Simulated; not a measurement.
# O6LuSr2Mo, BLYP: a self-consistent calculation at fixed positions

Program: an electronic-structure code (development build), plane waves with its own PAW datasets. The cell is a known structure type with other elements put in, at an estimated volume. It was generated, and needn't be a real material.

## Input

Lengths are in Å, energies in eV and positions fractional. Keys for the starting density, mixing and convergence are left out.

```yaml
crystal:
  lattice:
    - [0.0, 4.062814, 4.062814]
    - [4.062814, 0.0, 4.062814]
    - [4.062814, 4.062814, 0.0]
  atoms:
    - { symbol: O, position: [0.75, 0.25, 0.25] }
    - { symbol: O, position: [0.25, 0.75, 0.25] }
    - { symbol: O, position: [0.25, 0.75, 0.75] }
    - { symbol: O, position: [0.75, 0.25, 0.75] }
    - { symbol: O, position: [0.25, 0.25, 0.75] }
    - { symbol: O, position: [0.75, 0.75, 0.25] }
    - { symbol: Lu, position: [0.5, 0.5, 0.5] }
    - { symbol: Sr, position: [0.25, 0.25, 0.25] }
    - { symbol: Sr, position: [0.75, 0.75, 0.75] }
    - { symbol: Mo, position: [0.0, 0.0, 0.0] }
kpoints:
  mp_grid: { grid: [4, 4, 4], shift: [0.0, 0.0, 0.0] }
magnetization:
  spin_polarized: false
scf:
  occupations: { method: fermi_dirac }
  lower_state_search: "off"
hamiltonian:
  pseudopotentials: { kind: paw }
  xc: blyp
basis:
  ecutwfc: 420
```

## Result

- Free energy: -30267.1484 eV per cell, -3026.7148 eV per atom (its zero depends on the PAW datasets)
- Energy extrapolated to zero smearing: -30267.0821 eV per cell
- Valence electrons: 95
- k-points at the start of the run: 8
- Spin: not polarised

Electrons near each atom are the smooth valence density's integral over a sphere (radii in Å: O 0.95, Lu 1.40, Sr 1.40, Mo 1.40). The spheres may overlap, only waves up to 11 Å⁻¹ are summed, and the values aren't ionic charges.

| Atom | Electrons |
|---|---|
| O 1 | 5.75 |
| O 2 | 5.75 |
| O 3 | 5.75 |
| O 4 | 5.75 |
| O 5 | 5.75 |
| O 6 | 5.75 |
| Lu 7 | 24.01 |
| Sr 8 | 8.00 |
| Sr 9 | 8.00 |
| Mo 10 | 12.99 |

Long-wave Fourier components of the smooth valence density, as its integral over the cell times exp(-iG·r), in electrons:

| h k l | d, Å | Re | Im |
|---|---|---|---|
| 0 0 1 | 4.691 | -10.5 | 0.00 |
| 0 1 0 | 4.691 | -10.5 | 0.00 |
| 1 0 0 | 4.691 | -10.5 | 0.00 |
| 1 1 1 | 4.691 | -10.5 | 0.00 |
| 0 1 1 | 4.063 | 27.7 | 0.00 |
| 1 0 1 | 4.063 | 27.7 | 0.00 |
| 1 1 0 | 4.063 | 27.7 | 0.00 |
| 0 1 -1 | 2.873 | 24.0 | 0.00 |
| 1 0 -1 | 2.873 | 24.0 | 0.00 |
| 1 1 2 | 2.873 | 24.0 | 0.00 |
| 1 2 1 | 2.873 | 24.0 | 0.00 |
| 1 -1 0 | 2.873 | 24.0 | 0.00 |
| 2 1 1 | 2.873 | 24.0 | 0.00 |
| 1 2 2 | 2.450 | -9.15 | 0.00 |

This state isn't known to be the ground state.
